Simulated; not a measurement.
# Nb2P2, BLYP: a self-consistent calculation at fixed positions

Program: an electronic-structure code (development build), plane waves with its own PAW datasets. The cell is strained, with displaced atoms. It was generated, and needn't be a real material.

## Input

Lengths are in Å, energies in eV and positions fractional. Keys for the starting density, mixing and convergence are left out.

```yaml
crystal:
  lattice:
    - [0.049558, 3.324623, 0.044121]
    - [3.297061, 0.049558, -0.025267]
    - [1.716549, 1.611587, -5.676499]
  atoms:
    - { symbol: Nb, position: [0.002747, 0.988499, 0.956471] }
    - { symbol: Nb, position: [0.7212, 0.240471, 0.471554] }
    - { symbol: P, position: [0.55557, 0.519326, 0.955707] }
    - { symbol: P, position: [0.258979, 0.720046, 0.514519] }
kpoints:
  mp_grid: { grid: [6, 6, 3], shift: [0.0, 0.5, 0.0] }
magnetization:
  spin_polarized: false
scf:
  occupations: { method: fermi_dirac, width: 0.031 }
  lower_state_search: "off"
hamiltonian:
  pseudopotentials: { kind: paw }
  xc: blyp
basis:
  ecutwfc: 420
```

## Result

- Free energy: -10649.0048 eV per cell, -2662.2512 eV per atom (its zero depends on the PAW datasets)
- Energy extrapolated to zero smearing: -10649.0025 eV per cell
- Valence electrons: 36
- k-points at the start of the run: 54
- Spin: not polarised

Electrons near each atom are the smooth valence density's integral over a sphere (radii in Å: Nb 1.40, P 1.39). The spheres may overlap, only waves up to 11 Å⁻¹ are summed, and the values aren't ionic charges.

| Atom | Electrons |
|---|---|
| Nb 1 | 11.90 |
| Nb 2 | 11.85 |
| P 3 | 5.37 |
| P 4 | 5.34 |

Long-wave Fourier components of the smooth valence density, as its integral over the cell times exp(-iG·r), in electrons:

| h k l | d, Å | Re | Im |
|---|---|---|---|
| 0 0 1 | 5.684 | -0.35 | 2.36 |
| 1 0 0 | 3.212 | 3.87 | 5.79 |
| 0 1 1 | 3.179 | 3.34 | 7.24 |
| 1 0 1 | 3.166 | 7.87 | -2.72 |
| 0 1 0 | 3.152 | 5.29 | -4.44 |
| 0 0 2 | 2.842 | 14.6 | 6.20 |
| 1 0 -1 | 2.532 | 4.41 | -5.18 |
| 0 1 2 | 2.506 | 5.50 | -1.10 |
| 0 1 -1 | 2.467 | 5.06 | 3.58 |
| 1 0 2 | 2.466 | 0.47 | 6.04 |
| 1 1 1 | 2.376 | 0.13 | -0.63 |
| 1 -1 0 | 2.305 | 0.03 | -0.96 |
| 1 1 0 | 2.198 | 9.86 | 1.04 |
| 1 1 2 | 2.186 | 8.48 | 4.92 |

This state isn't known to be the ground state.
